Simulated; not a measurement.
# V2Tb2Si2, PBE: a self-consistent calculation at fixed positions

Program: an electronic-structure code (development build), plane waves with its own PAW datasets. The cell is a known structure type with other elements put in, then strained and with its atoms displaced. It was generated, and needn't be a real material.

## Input

Lengths are in Å, energies in eV and positions fractional. Keys for the starting density, mixing and convergence are left out.

```yaml
crystal:
  lattice:
    - [4.062696, -0.002203, -0.002448]
    - [-0.002203, 4.061171, 0.001734]
    - [-0.004779, 0.003384, 7.906332]
  atoms:
    - { symbol: V, position: [0.960942, 0.963925, 0.024887] }
    - { symbol: V, position: [0.412605, 0.444388, 0.03277] }
    - { symbol: Tb, position: [0.533713, 0.041939, 0.592733] }
    - { symbol: Tb, position: [0.000537, 0.502326, 0.386878] }
    - { symbol: Si, position: [0.47308, 0.986392, 0.226678] }
    - { symbol: Si, position: [0.91083, 0.435623, 0.713004] }
kpoints:
  mp_grid: { grid: [5, 5, 3], shift: [0.5, 0.5, 0.5] }
magnetization:
  spin_polarized: false
scf:
  occupations: { method: cold, width: 0.1354 }
  lower_state_search: "off"
hamiltonian:
  pseudopotentials: { kind: paw }
  xc: pbe
basis:
  ecutwfc: 420
```

## Result

- Free energy: -26972.1049 eV per cell, -4495.3508 eV per atom (its zero depends on the PAW datasets)
- Energy extrapolated to zero smearing: -26972.0939 eV per cell
- Valence electrons: 72
- k-points at the start of the run: 38
- Spin: not polarised

Electrons near each atom are the smooth valence density's integral over a sphere (radii in Å: V 1.40, Tb 1.40, Si 1.40). The spheres may overlap, only waves up to 11 Å⁻¹ are summed, and the values aren't ionic charges.

| Atom | Electrons |
|---|---|
| V 1 | 11.89 |
| V 2 | 11.93 |
| Tb 3 | 17.07 |
| Tb 4 | 16.99 |
| Si 5 | 3.50 |
| Si 6 | 3.36 |

Long-wave Fourier components of the smooth valence density, as its integral over the cell times exp(-iG·r), in electrons:

| h k l | d, Å | Re | Im |
|---|---|---|---|
| 0 0 1 | 7.906 | -4.30 | -6.19 |
| 1 0 0 | 4.063 | 1.23 | 0.88 |
| 0 1 0 | 4.061 | 0.00 | -5.37 |
| 0 0 2 | 3.953 | 22.2 | -7.68 |
| 1 0 -1 | 3.615 | 4.77 | 7.30 |
| 0 1 1 | 3.614 | 2.96 | 14.7 |
| 1 0 1 | 3.612 | -2.11 | -17.6 |
| 0 1 -1 | 3.611 | -2.10 | -11.0 |
| 1 -1 0 | 2.874 | -8.59 | 0.78 |
| 1 1 0 | 2.871 | -10.5 | 14.2 |
| 1 0 -2 | 2.835 | -2.68 | -22.5 |
| 0 1 2 | 2.834 | -0.65 | -21.7 |
| 1 0 2 | 2.832 | 0.10 | 19.8 |
| 0 1 -2 | 2.832 | 6.57 | 18.3 |

This state isn't known to be the ground state.
